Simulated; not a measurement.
# O12K4, a composed functional: a self-consistent calculation at fixed positions

Program: an electronic-structure code (development build), plane waves with its own PAW datasets. The cell matches entry 1541943 of the Crystallography Open Database, at 1.019 times its volume per atom.

## Input

Lengths are in Å, energies in eV and positions fractional. Keys for the starting density, mixing and convergence are left out.

```yaml
crystal:
  lattice:
    - [-4.325622, 4.325622, 3.562336]
    - [4.325622, -4.325622, 3.562336]
    - [4.325622, 4.325622, -3.562336]
  atoms:
    - { symbol: O, position: [0.787, 0.287, 0.074] }
    - { symbol: O, position: [0.287, 0.213, 0.5] }
    - { symbol: O, position: [0.213, 0.713, 0.926] }
    - { symbol: O, position: [0.713, 0.787, 0.5] }
    - { symbol: O, position: [0.275, 0.075, 0.35] }
    - { symbol: O, position: [0.075, 0.725, 0.8] }
    - { symbol: O, position: [0.725, 0.925, 0.65] }
    - { symbol: O, position: [0.925, 0.275, 0.2] }
    - { symbol: O, position: [0.225, 0.575, 0.8] }
    - { symbol: O, position: [0.425, 0.225, 0.65] }
    - { symbol: O, position: [0.775, 0.425, 0.2] }
    - { symbol: O, position: [0.575, 0.775, 0.35] }
    - { symbol: K, position: [0.25, 0.25, 0.0] }
    - { symbol: K, position: [0.75, 0.75, 0.0] }
    - { symbol: K, position: [0.75, 0.25, 0.5] }
    - { symbol: K, position: [0.25, 0.75, 0.5] }
kpoints:
  mp_grid: { grid: [4, 4, 3], shift: [0.0, 0.0, 0.0] }
magnetization:
  spin_polarized: false
scf:
  occupations: { method: tetrahedron }
  lower_state_search: "off"
hamiltonian:
  pseudopotentials: { kind: paw }
  xc:
    exchange: { pbe: { weight: 1.0, kappa: 0.5, mu: 0.1527 } }
    correlation: lda
basis:
  ecutwfc: 420
```

## Result

- Free energy: -12952.3416 eV per cell, -809.5214 eV per atom (its zero depends on the PAW datasets)
- Valence electrons: 108
- k-points at the start of the run: 17
- Spin: not polarised

Electrons near each atom are the smooth valence density's integral over a sphere (radii in Å: O 0.95, K 1.40). The spheres may overlap, only waves up to 11 Å⁻¹ are summed, and the values aren't ionic charges.

| Atom | Electrons |
|---|---|
| O 1 | 6.69 |
| O 2 | 6.69 |
| O 3 | 6.69 |
| O 4 | 6.69 |
| O 5 | 6.20 |
| O 6 | 6.20 |
| O 7 | 6.20 |
| O 8 | 6.20 |
| O 9 | 6.20 |
| O 10 | 6.20 |
| O 11 | 6.20 |
| O 12 | 6.20 |
| K 13 | 7.80 |
| K 14 | 7.80 |
| K 15 | 7.89 |
| K 16 | 7.89 |

Long-wave Fourier components of the smooth valence density, as its integral over the cell times exp(-iG·r), in electrons:

| h k l | d, Å | Re | Im |
|---|---|---|---|
| 1 -1 0 | 6.117 | -7.45 | 0.00 |
| 0 0 1 | 6.117 | -7.45 | 0.00 |
| 1 -1 1 | 4.326 | 1.15 | 0.00 |
| 1 -1 -1 | 4.326 | 1.15 | 0.00 |
| 1 1 -1 | 3.562 | 34.2 | 0.00 |
| 0 1 1 | 3.400 | -25.2 | 0.00 |
| 0 1 -2 | 3.400 | 25.2 | 0.00 |
| 1 0 1 | 3.400 | 25.2 | 0.00 |
| 1 0 -2 | 3.400 | -25.2 | 0.00 |
| 1 -2 0 | 3.400 | 25.2 | 0.00 |
| 1 -2 1 | 3.400 | -25.2 | 0.00 |
| 2 -1 0 | 3.400 | -25.2 | 0.00 |
| 2 -1 -1 | 3.400 | 25.2 | 0.00 |
| 0 2 -1 | 3.078 | -5.77 | 0.00 |

This state isn't known to be the ground state.
